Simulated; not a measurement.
# V4Co4Si3, r2SCAN: a self-consistent calculation at fixed positions

Program: an electronic-structure code (development build), plane waves with its own PAW datasets. The cell is a crystal's, with a point defect. It was generated, and needn't be a real material.

## Input

Lengths are in Å, energies in eV and positions fractional. Keys for the starting density, mixing and convergence are left out.

```yaml
crystal:
  lattice:
    - [5.944586, 0.011095, 0.007899]
    - [0.006702, 3.531367, -0.008867]
    - [0.009096, -0.016903, 6.870241]
  atoms:
    - { symbol: V, position: [0.022568, 0.293967, 0.829621] }
    - { symbol: V, position: [0.433989, 0.720567, 0.32233] }
    - { symbol: V, position: [0.509174, 0.205051, 0.651879] }
    - { symbol: V, position: [0.940549, 0.722443, 0.161567] }
    - { symbol: Co, position: [0.152128, 0.2947, 0.440174] }
    - { symbol: Co, position: [0.366804, 0.790522, 0.933757] }
    - { symbol: Co, position: [0.663502, 0.276696, 0.059255] }
    - { symbol: Co, position: [0.857462, 0.730602, 0.538144] }
    - { symbol: Si, position: [0.258374, 0.24538, 0.145882] }
    - { symbol: Si, position: [0.779427, 0.224406, 0.365936] }
    - { symbol: Si, position: [0.723055, 0.735672, 0.895181] }
kpoints:
  mp_grid: { grid: [3, 5, 3], shift: [0.5, 0.0, 0.0] }
magnetization:
  spin_polarized: false
scf:
  occupations: { method: gaussian, width: 0.0448 }
  lower_state_search: "off"
hamiltonian:
  pseudopotentials: { kind: paw }
  xc: r2scan
basis:
  ecutwfc: 500
```

## Result

- Free energy: -34111.3050 eV per cell, -3101.0277 eV per atom (its zero depends on the PAW datasets)
- Energy extrapolated to zero smearing: -34111.2985 eV per cell
- Valence electrons: 132
- k-points at the start of the run: 23
- Spin: not polarised

Electrons near each atom are the smooth valence density's integral over a sphere (radii in Å: V 1.40, Co 1.39, Si 1.40). The spheres may overlap, only waves up to 11 Å⁻¹ are summed, and the values aren't ionic charges.

| Atom | Electrons |
|---|---|
| V 1 | 12.05 |
| V 2 | 12.30 |
| V 3 | 11.98 |
| V 4 | 12.64 |
| Co 5 | 17.11 |
| Co 6 | 17.05 |
| Co 7 | 17.60 |
| Co 8 | 17.08 |
| Si 9 | 4.20 |
| Si 10 | 4.33 |
| Si 11 | 4.60 |

Long-wave Fourier components of the smooth valence density, as its integral over the cell times exp(-iG·r), in electrons:

| h k l | d, Å | Re | Im |
|---|---|---|---|
| 0 0 1 | 6.870 | 1.35 | -5.03 |
| 1 0 0 | 5.944 | 0.25 | 2.67 |
| 1 0 1 | 4.501 | -12.8 | 1.77 |
| 1 0 -1 | 4.489 | -14.0 | 5.23 |
| 0 1 0 | 3.531 | -7.43 | -0.88 |
| 0 0 2 | 3.435 | 23.1 | 3.48 |
| 0 1 -1 | 3.147 | -5.71 | -4.15 |
| 0 1 1 | 3.134 | 11.6 | 6.69 |
| 1 1 0 | 3.041 | -10.1 | -2.97 |
| 1 -1 0 | 3.031 | -7.13 | -0.98 |
| 1 0 2 | 2.978 | 30.8 | 5.97 |
| 2 0 0 | 2.972 | 10.3 | 10.5 |
| 1 0 -2 | 2.971 | -28.1 | 3.23 |
| 1 1 -1 | 2.784 | 28.0 | -4.54 |

This state isn't known to be the ground state.
